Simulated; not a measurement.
# YNi2Cl6, a composed functional: a self-consistent calculation at fixed positions

Program: an electronic-structure code (development build), plane waves with its own PAW datasets. The cell is a known structure type with other elements put in, at an estimated volume. It was generated, and needn't be a real material.

## Input

Lengths are in Å, energies in eV and positions fractional. Keys for the starting density, mixing and convergence are left out.

```yaml
crystal:
  lattice:
    - [0.0, 4.743266, 4.743266]
    - [4.743266, 0.0, 4.743266]
    - [4.743266, 4.743266, 0.0]
  atoms:
    - { symbol: "Y", position: [0.0, 0.0, 0.0] }
    - { symbol: Ni, position: [0.25, 0.25, 0.25] }
    - { symbol: Ni, position: [0.75, 0.75, 0.75] }
    - { symbol: Cl, position: [0.76, 0.24, 0.24] }
    - { symbol: Cl, position: [0.24, 0.76, 0.24] }
    - { symbol: Cl, position: [0.24, 0.76, 0.76] }
    - { symbol: Cl, position: [0.76, 0.24, 0.76] }
    - { symbol: Cl, position: [0.24, 0.24, 0.76] }
    - { symbol: Cl, position: [0.76, 0.76, 0.24] }
kpoints:
  mp_grid: { grid: [4, 4, 4], shift: [0.0, 0.0, 0.0] }
magnetization:
  spin_polarized: false
scf:
  occupations: { method: methfessel_paxton, width: 0.2189 }
  lower_state_search: "off"
hamiltonian:
  pseudopotentials: { kind: paw }
  xc: { exchange: r2scan, correlation: pbe }
basis:
  ecutwfc: 500
```

## Result

- Free energy: -22050.4899 eV per cell, -2450.0544 eV per atom (its zero depends on the PAW datasets)
- Energy extrapolated to zero smearing: -22050.4611 eV per cell
- Valence electrons: 89
- k-points at the start of the run: 8
- Spin: not polarised

Electrons near each atom are the smooth valence density's integral over a sphere (radii in Å: Y 1.40, Ni 1.38, Cl 1.28). The spheres may overlap, only waves up to 11 Å⁻¹ are summed, and the values aren't ionic charges.

| Atom | Electrons |
|---|---|
| Y 1 | 9.98 |
| Ni 2 | 16.46 |
| Ni 3 | 16.46 |
| Cl 4 | 6.34 |
| Cl 5 | 6.34 |
| Cl 6 | 6.34 |
| Cl 7 | 6.34 |
| Cl 8 | 6.34 |
| Cl 9 | 6.34 |

Long-wave Fourier components of the smooth valence density, as its integral over the cell times exp(-iG·r), in electrons:

| h k l | d, Å | Re | Im |
|---|---|---|---|
| 0 0 1 | 5.477 | 10.6 | 0.00 |
| 0 1 0 | 5.477 | 10.6 | 0.00 |
| 1 0 0 | 5.477 | 10.6 | 0.00 |
| 1 1 1 | 5.477 | 10.6 | 0.00 |
| 0 1 1 | 4.743 | -12.4 | 0.00 |
| 1 0 1 | 4.743 | -12.4 | 0.00 |
| 1 1 0 | 4.743 | -12.4 | 0.00 |
| 0 1 -1 | 3.354 | 26.2 | 0.00 |
| 1 0 -1 | 3.354 | 26.2 | 0.00 |
| 1 1 2 | 3.354 | 26.2 | 0.00 |
| 1 -1 0 | 3.354 | 26.2 | 0.00 |
| 1 2 1 | 3.354 | 26.2 | 0.00 |
| 2 1 1 | 3.354 | 26.2 | 0.00 |
| 0 1 2 | 2.860 | 4.61 | 0.00 |

This state isn't known to be the ground state.
